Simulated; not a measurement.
# Zn6P4, a composed functional: a self-consistent calculation at fixed positions

Program: an electronic-structure code (development build), plane waves with its own PAW datasets. The cell is a known structure type with other elements put in, then strained and with its atoms displaced. It was generated, and needn't be a real material.

## Input

Lengths are in Å, energies in eV and positions fractional. Keys for the starting density, mixing and convergence are left out.

```yaml
crystal:
  lattice:
    - [5.798572, 0.090289, 0.055572]
    - [0.090289, 5.824213, -0.068485]
    - [0.055572, -0.068485, 5.690461]
  atoms:
    - { symbol: Zn, position: [0.001575, 0.482604, 0.53045] }
    - { symbol: Zn, position: [0.007849, 0.47279, 0.016243] }
    - { symbol: Zn, position: [0.485184, 0.982946, 0.512499] }
    - { symbol: Zn, position: [0.008428, 0.998635, 0.51804] }
    - { symbol: Zn, position: [0.504006, 0.013738, 0.012597] }
    - { symbol: Zn, position: [0.502979, 0.488365, 0.989619] }
    - { symbol: P, position: [0.207585, 0.255059, 0.257671] }
    - { symbol: P, position: [0.260664, 0.745064, 0.762993] }
    - { symbol: P, position: [0.744186, 0.76566, 0.275266] }
    - { symbol: P, position: [0.761806, 0.253423, 0.760905] }
kpoints:
  mp_grid: { grid: [2, 2, 2], shift: [0, 0, 0] }
magnetization:
  spin_polarized: false
scf:
  occupations: { method: gaussian, width: 0.0321 }
hamiltonian:
  pseudopotentials: { kind: paw }
  xc: { exchange: pbe, correlation: pbe, exx: { coeff: 0.421 } }
basis:
  ecutwfc: 420
```

## Result

The hybrid ran on the mesh above. Its free energy and density were then corrected to a 3×3×3 mesh, by adding the change that a PBE run showed between the two meshes.

- Free energy: -22941.6736 eV per cell, -2294.1674 eV per atom (its zero depends on the PAW datasets)
- Valence electrons: 92
- k-points at the start of the run: 8
- Spin: not polarised

Electrons near each atom are the smooth valence density's integral over a sphere (radii in Å: Zn 1.40, P 1.39). The spheres may overlap, only waves up to 11 Å⁻¹ are summed, and the values aren't ionic charges.

| Atom | Electrons |
|---|---|
| Zn 1 | 11.31 |
| Zn 2 | 11.31 |
| Zn 3 | 11.19 |
| Zn 4 | 11.25 |
| Zn 5 | 11.12 |
| Zn 6 | 11.16 |
| P 7 | 4.78 |
| P 8 | 4.67 |
| P 9 | 4.61 |
| P 10 | 4.74 |

Long-wave Fourier components of the smooth valence density, as its integral over the cell times exp(-iG·r), in electrons:

| h k l | d, Å | Re | Im |
|---|---|---|---|
| 0 1 0 | 5.821 | 0.20 | -3.39 |
| 1 0 0 | 5.796 | 0.96 | -1.53 |
| 0 0 1 | 5.688 | -0.06 | 2.78 |
| 1 1 0 | 4.173 | -18.7 | -3.86 |
| 0 1 -1 | 4.119 | -18.9 | -2.75 |
| 1 0 1 | 4.101 | -18.7 | 1.71 |
| 1 -1 0 | 4.044 | -18.8 | 3.16 |
| 0 1 1 | 4.020 | -19.0 | -4.30 |
| 1 0 -1 | 4.020 | -18.9 | 0.43 |
| 1 1 -1 | 3.370 | 0.39 | -6.51 |
| 1 1 1 | 3.360 | 0.89 | 13.3 |
| 1 -1 1 | 3.345 | 0.00 | -8.25 |
| 1 -1 -1 | 3.249 | -1.45 | 7.46 |
| 0 2 0 | 2.910 | 41.9 | 6.88 |

This state isn't known to be the ground state.
